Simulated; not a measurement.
# Ni2Ti2Sb2, PBE: a self-consistent calculation at fixed positions

Program: an electronic-structure code (development build), plane waves with its own PAW datasets. The cell is strained, with displaced atoms. It was generated, and needn't be a real material.

## Input

Lengths are in Å, energies in eV and positions fractional. Keys for the starting density, mixing and convergence are left out.

```yaml
crystal:
  lattice:
    - [-2.870473, 5.821976, 2.877909]
    - [2.844824, -0.003672, 2.859604]
    - [2.864599, 2.919775, -0.023447]
  atoms:
    - { symbol: Ni, position: [0.003967, 0.974261, 0.025846] }
    - { symbol: Ni, position: [0.502988, 0.491617, 0.981506] }
    - { symbol: Ti, position: [0.111068, 0.378252, 0.262341] }
    - { symbol: Ti, position: [0.622414, 0.887427, 0.239082] }
    - { symbol: Sb, position: [0.380369, 0.131866, 0.764297] }
    - { symbol: Sb, position: [0.853335, 0.618037, 0.759972] }
kpoints:
  mp_grid: { grid: [3, 5, 5], shift: [0.0, 0.5, 0.0] }
magnetization:
  spin_polarized: false
scf:
  occupations: { method: fermi_dirac }
  lower_state_search: "off"
hamiltonian:
  pseudopotentials: { kind: paw }
  xc: pbe
basis:
  ecutwfc: 420
```

## Result

- Free energy: -29649.9274 eV per cell, -4941.6546 eV per atom (its zero depends on the PAW datasets)
- Energy extrapolated to zero smearing: -29649.8328 eV per cell
- Valence electrons: 90
- k-points at the start of the run: 38
- Spin: not polarised

Electrons near each atom are the smooth valence density's integral over a sphere (radii in Å: Ni 1.38, Ti 1.40, Sb 1.40). The spheres may overlap, only waves up to 11 Å⁻¹ are summed, and the values aren't ionic charges.

| Atom | Electrons |
|---|---|
| Ni 1 | 18.26 |
| Ni 2 | 18.46 |
| Ti 3 | 11.05 |
| Ti 4 | 11.16 |
| Sb 5 | 13.52 |
| Sb 6 | 13.55 |

Long-wave Fourier components of the smooth valence density, as its integral over the cell times exp(-iG·r), in electrons:

| h k l | d, Å | Re | Im |
|---|---|---|---|
| 1 0 0 | 6.670 | -1.16 | 1.97 |
| 1 0 1 | 3.517 | -2.08 | -5.09 |
| 0 1 0 | 3.464 | -0.45 | 0.64 |
| 0 1 1 | 3.448 | 1.49 | -2.87 |
| 0 0 1 | 3.351 | 29.8 | 2.84 |
| 2 0 0 | 3.335 | 28.3 | 1.96 |
| 1 -1 0 | 3.320 | 27.7 | -7.23 |
| 1 1 1 | 3.315 | 28.0 | -1.49 |
| 2 0 1 | 2.916 | -4.65 | -3.67 |
| 1 1 0 | 2.876 | -4.41 | 1.38 |
| 1 -1 -1 | 2.861 | -4.37 | -6.48 |
| 1 0 -1 | 2.652 | -0.41 | 5.36 |
| 2 1 1 | 2.646 | 2.28 | 0.51 |
| 2 -1 0 | 2.644 | 0.55 | 0.35 |

This state isn't known to be the ground state.
